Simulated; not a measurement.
# Ba2H2I2, a composed functional: a self-consistent calculation at fixed positions

Program: an electronic-structure code (development build), plane waves with its own PAW datasets. The cell is a known structure type with other elements put in, then strained and with its atoms displaced. It was generated, and needn't be a real material.

## Input

Lengths are in Å, energies in eV and positions fractional. Keys for the starting density, mixing and convergence are left out.

```yaml
crystal:
  lattice:
    - [4.477729, -0.014775, 0.037199]
    - [-0.014775, 4.48108, 0.010137]
    - [0.071913, 0.019596, 8.69459]
  atoms:
    - { symbol: Ba, position: [0.986371, 0.535974, 0.200595] }
    - { symbol: Ba, position: [0.451633, 0.958138, 0.798472] }
    - { symbol: H, position: [0.033359, 0.06482, 0.041688] }
    - { symbol: H, position: [0.529281, 0.422922, 0.00749] }
    - { symbol: I, position: [0.035187, 0.468099, 0.649893] }
    - { symbol: I, position: [0.453912, 0.035845, 0.278917] }
kpoints:
  mp_grid: { grid: [4, 4, 2], shift: [0.5, 0.0, 0.0] }
magnetization:
  spin_polarized: false
scf:
  occupations: { method: fermi_dirac, width: 0.0142 }
  lower_state_search: "off"
hamiltonian:
  pseudopotentials: { kind: paw }
  xc:
    exchange: { pbe: { weight: 1.0, kappa: 1.07, mu: 0.2359 } }
    correlation: pbesol
basis:
  ecutwfc: 420
```

## Result

- Free energy: -27087.4859 eV per cell, -4514.5810 eV per atom (its zero depends on the PAW datasets)
- Energy extrapolated to zero smearing: -27087.4859 eV per cell
- Valence electrons: 56
- k-points at the start of the run: 16
- Spin: not polarised

Electrons near each atom are the smooth valence density's integral over a sphere (radii in Å: Ba 1.40, H 0.66, I 1.40). The spheres may overlap, only waves up to 11 Å⁻¹ are summed, and the values aren't ionic charges.

| Atom | Electrons |
|---|---|
| Ba 1 | 7.42 |
| Ba 2 | 7.35 |
| H 3 | 0.63 |
| H 4 | 0.61 |
| I 5 | 15.21 |
| I 6 | 15.25 |

Long-wave Fourier components of the smooth valence density, as its integral over the cell times exp(-iG·r), in electrons:

| h k l | d, Å | Re | Im |
|---|---|---|---|
| 0 0 1 | 8.694 | -4.95 | -3.17 |
| 0 1 0 | 4.481 | -0.13 | -3.66 |
| 1 0 0 | 4.477 | 0.49 | -7.97 |
| 0 0 2 | 4.347 | -23.6 | -8.37 |
| 1 0 1 | 4.008 | -4.32 | 13.7 |
| 0 1 1 | 3.990 | 3.90 | -10.6 |
| 0 1 -1 | 3.976 | 5.88 | 14.4 |
| 1 0 -1 | 3.954 | -5.44 | -9.82 |
| 1 -1 0 | 3.178 | -24.8 | -2.53 |
| 1 1 0 | 3.157 | -26.5 | -2.20 |
| 1 0 2 | 3.145 | 5.67 | -13.8 |
| 0 1 2 | 3.127 | -7.79 | 17.9 |
| 0 1 -2 | 3.113 | -5.04 | -16.5 |
| 1 0 -2 | 3.093 | 6.36 | 21.9 |

This state isn't known to be the ground state.
